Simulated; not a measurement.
# Ir6Sn5B2, PBE: a self-consistent calculation at fixed positions

Program: an electronic-structure code (development build), plane waves with its own PAW datasets. The cell is strained, with displaced atoms. It was generated, and needn't be a real material.

## Input

Lengths are in Å, energies in eV and positions fractional. Keys for the starting density, mixing and convergence are left out.

```yaml
crystal:
  lattice:
    - [6.517252, -0.004811, -0.088903]
    - [-3.262793, 5.828444, 0.098863]
    - [-0.075442, 0.053315, 5.545711]
  atoms:
    - { symbol: Ir, position: [0.257501, 0.998712, 0.25585] }
    - { symbol: Ir, position: [0.741378, 0.737425, 0.742918] }
    - { symbol: Ir, position: [0.998944, 0.250242, 0.253223] }
    - { symbol: Ir, position: [0.238036, 0.991445, 0.75493] }
    - { symbol: Ir, position: [0.754874, 0.747856, 0.255163] }
    - { symbol: Ir, position: [0.999732, 0.259183, 0.742053] }
    - { symbol: Sn, position: [0.337164, 0.662668, 0.496545] }
    - { symbol: Sn, position: [0.660645, 0.325461, 0.493687] }
    - { symbol: Sn, position: [0.000875, 0.595498, 0.010155] }
    - { symbol: Sn, position: [0.60394, 0.002596, 0.004071] }
    - { symbol: Sn, position: [0.412445, 0.404962, 0.001162] }
    - { symbol: B, position: [0.987492, 0.98933, 0.005506] }
    - { symbol: B, position: [0.005197, 0.999766, 0.494592] }
kpoints:
  mp_grid: { grid: [3, 3, 3], shift: [0.5, 0.5, 0.5] }
magnetization:
  spin_polarized: false
scf:
  occupations: { method: fermi_dirac }
  lower_state_search: "off"
hamiltonian:
  pseudopotentials: { kind: paw }
  xc: pbe
basis:
  ecutwfc: 420
```

## Result

- Free energy: -102047.7274 eV per cell, -7849.8252 eV per atom (its zero depends on the PAW datasets)
- Energy extrapolated to zero smearing: -102047.6954 eV per cell
- Valence electrons: 178
- k-points at the start of the run: 14
- Spin: not polarised

Electrons near each atom are the smooth valence density's integral over a sphere (radii in Å: Ir 1.40, Sn 1.40, B 1.15). The spheres may overlap, only waves up to 11 Å⁻¹ are summed, and the values aren't ionic charges.

| Atom | Electrons |
|---|---|
| Ir 1 | 16.32 |
| Ir 2 | 16.28 |
| Ir 3 | 16.32 |
| Ir 4 | 16.32 |
| Ir 5 | 16.38 |
| Ir 6 | 16.22 |
| Sn 7 | 12.27 |
| Sn 8 | 12.27 |
| Sn 9 | 12.51 |
| Sn 10 | 12.51 |
| Sn 11 | 12.46 |
| B 12 | 3.38 |
| B 13 | 3.41 |

Long-wave Fourier components of the smooth valence density, as its integral over the cell times exp(-iG·r), in electrons:

| h k l | d, Å | Re | Im |
|---|---|---|---|
| 0 1 0 | 5.825 | 12.6 | 0.45 |
| 1 -1 0 | 5.689 | 13.6 | -0.86 |
| 1 0 0 | 5.684 | 14.0 | 1.10 |
| 0 0 1 | 5.543 | 9.29 | -1.98 |
| 0 1 1 | 4.054 | 2.88 | -0.79 |
| 1 -1 -1 | 4.037 | 3.03 | -2.26 |
| 1 0 -1 | 3.998 | 2.89 | -0.09 |
| 0 1 -1 | 3.978 | 3.68 | 1.33 |
| 1 0 1 | 3.940 | 3.52 | 0.47 |
| 1 -1 1 | 3.906 | 1.90 | 0.06 |
| 1 -2 0 | 3.337 | -15.0 | -27.8 |
| 1 1 0 | 3.334 | -11.3 | -25.4 |
| 2 -1 0 | 3.258 | -13.9 | 25.2 |
| 0 2 0 | 2.913 | -11.2 | -0.17 |

This state isn't known to be the ground state.
